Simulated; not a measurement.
# Cr3B4, PBE: a self-consistent calculation at fixed positions

Program: an electronic-structure code (development build), plane waves with its own PAW datasets. The cell is strained, with displaced atoms. It was generated, and needn't be a real material.

## Input

Lengths are in Å, energies in eV and positions fractional. Keys for the starting density, mixing and convergence are left out.

```yaml
crystal:
  lattice:
    - [-0.006961, 0.031453, 3.041253]
    - [3.050069, -0.010406, -0.007041]
    - [1.505827, 6.52993, -1.454784]
  atoms:
    - { symbol: Cr, position: [0.15219, 0.844046, 0.377409] }
    - { symbol: Cr, position: [0.810404, 0.276757, 0.633798] }
    - { symbol: B, position: [0.371498, 0.593396, 0.7255] }
    - { symbol: B, position: [0.611003, 0.393871, 0.263271] }
    - { symbol: Cr, position: [0.566256, 0.982111, 0.015023] }
    - { symbol: B, position: [0.943186, 0.591362, 0.913313] }
    - { symbol: B, position: [0.029538, 0.513841, 0.1171] }
kpoints:
  mp_grid: { grid: [6, 6, 3], shift: [0.5, 0.0, 0.0] }
magnetization:
  spin_polarized: false
scf:
  occupations: { method: fermi_dirac, width: 0.0206 }
  lower_state_search: "off"
hamiltonian:
  pseudopotentials: { kind: paw }
  xc: pbe
basis:
  ecutwfc: 420
```

## Result

- Free energy: -10756.2841 eV per cell, -1536.6120 eV per atom (its zero depends on the PAW datasets)
- Energy extrapolated to zero smearing: -10756.2798 eV per cell
- Valence electrons: 54
- k-points at the start of the run: 54
- Spin: not polarised

Electrons near each atom are the smooth valence density's integral over a sphere (radii in Å: Cr 1.40, B 1.15). The spheres may overlap, only waves up to 11 Å⁻¹ are summed, and the values aren't ionic charges.

| Atom | Electrons |
|---|---|
| Cr 1 | 13.81 |
| Cr 2 | 13.95 |
| B 3 | 3.17 |
| B 4 | 3.21 |
| Cr 5 | 14.33 |
| B 6 | 3.78 |
| B 7 | 4.06 |

Long-wave Fourier components of the smooth valence density, as its integral over the cell times exp(-iG·r), in electrons:

| h k l | d, Å | Re | Im |
|---|---|---|---|
| 0 0 1 | 6.550 | -1.49 | -1.00 |
| 0 0 2 | 3.275 | 6.88 | -2.27 |
| 1 0 0 | 2.976 | 1.07 | 5.07 |
| 0 1 0 | 2.975 | 8.01 | 0.44 |
| 0 1 1 | 2.966 | 15.3 | -3.04 |
| 1 0 -1 | 2.948 | -2.24 | 4.33 |
| 1 0 1 | 2.520 | -20.0 | 2.91 |
| 0 1 -1 | 2.508 | -5.09 | 6.84 |
| 0 1 2 | 2.493 | -5.43 | 7.31 |
| 1 0 -2 | 2.471 | -19.3 | -0.55 |
| 0 0 3 | 2.183 | 17.7 | -3.00 |
| 1 -1 -1 | 2.158 | 5.69 | 9.42 |
| 1 1 0 | 2.149 | 6.11 | -0.89 |
| 1 -1 0 | 2.062 | -15.7 | -1.93 |

This state isn't known to be the ground state.
